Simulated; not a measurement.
# La4As4, PBEsol: a self-consistent calculation at fixed positions

Program: an electronic-structure code (development build), plane waves with its own PAW datasets. The cell is strained, with displaced atoms. It was generated, and needn't be a real material.

## Input

Lengths are in Å, energies in eV and positions fractional. Keys for the starting density, mixing and convergence are left out.

```yaml
crystal:
  lattice:
    - [-2.916276, 3.149625, 6.053294]
    - [3.042986, -3.044257, 6.063966]
    - [2.970094, 3.087404, 0.05802]
  atoms:
    - { symbol: La, position: [0.996526, 0.983771, 0.994534] }
    - { symbol: La, position: [0.036709, 0.481801, 0.525964] }
    - { symbol: La, position: [0.55641, 0.97679, 0.53433] }
    - { symbol: La, position: [0.530683, 0.506447, 0.004777] }
    - { symbol: As, position: [0.243163, 0.30648, 0.987517] }
    - { symbol: As, position: [0.260627, 0.723164, 0.598536] }
    - { symbol: As, position: [0.756034, 0.229182, 0.460665] }
    - { symbol: As, position: [0.778373, 0.731101, 0.980295] }
kpoints:
  mp_grid: { grid: [3, 3, 4], shift: [0.0, 0.0, 0.0] }
magnetization:
  spin_polarized: false
scf:
  occupations: { method: fermi_dirac, width: 0.0157 }
  lower_state_search: "off"
hamiltonian:
  pseudopotentials: { kind: paw }
  xc: pbesol
basis:
  ecutwfc: 420
```

## Result

- Free energy: -43907.1593 eV per cell, -5488.3949 eV per atom (its zero depends on the PAW datasets)
- Energy extrapolated to zero smearing: -43907.1593 eV per cell
- Valence electrons: 104
- k-points at the start of the run: 19
- Spin: not polarised

Electrons near each atom are the smooth valence density's integral over a sphere (radii in Å: La 1.40, As 1.40). The spheres may overlap, only waves up to 11 Å⁻¹ are summed, and the values aren't ionic charges.

| Atom | Electrons |
|---|---|
| La 1 | 8.26 |
| La 2 | 8.39 |
| La 3 | 8.23 |
| La 4 | 8.27 |
| As 5 | 14.24 |
| As 6 | 14.24 |
| As 7 | 14.28 |
| As 8 | 14.35 |

Long-wave Fourier components of the smooth valence density, as its integral over the cell times exp(-iG·r), in electrons:

| h k l | d, Å | Re | Im |
|---|---|---|---|
| 0 1 0 | 7.017 | -7.12 | 2.20 |
| 1 0 0 | 6.996 | 3.16 | 2.69 |
| 1 1 0 | 6.057 | 0.48 | 9.44 |
| 1 -1 0 | 4.294 | 0.10 | 9.89 |
| 0 0 1 | 4.280 | 2.71 | 9.06 |
| 1 0 1 | 3.730 | 11.4 | -1.59 |
| 0 1 -1 | 3.680 | 4.92 | 4.41 |
| 1 2 0 | 3.659 | 7.40 | 0.43 |
| 2 1 0 | 3.650 | -0.07 | 1.86 |
| 0 1 1 | 3.628 | -15.1 | 1.68 |
| 1 0 -1 | 3.576 | -6.18 | -1.29 |
| 1 1 1 | 3.541 | -22.8 | -0.43 |
| 0 2 0 | 3.509 | -20.8 | 1.34 |
| 2 0 0 | 3.498 | -25.6 | -2.00 |

This state isn't known to be the ground state.
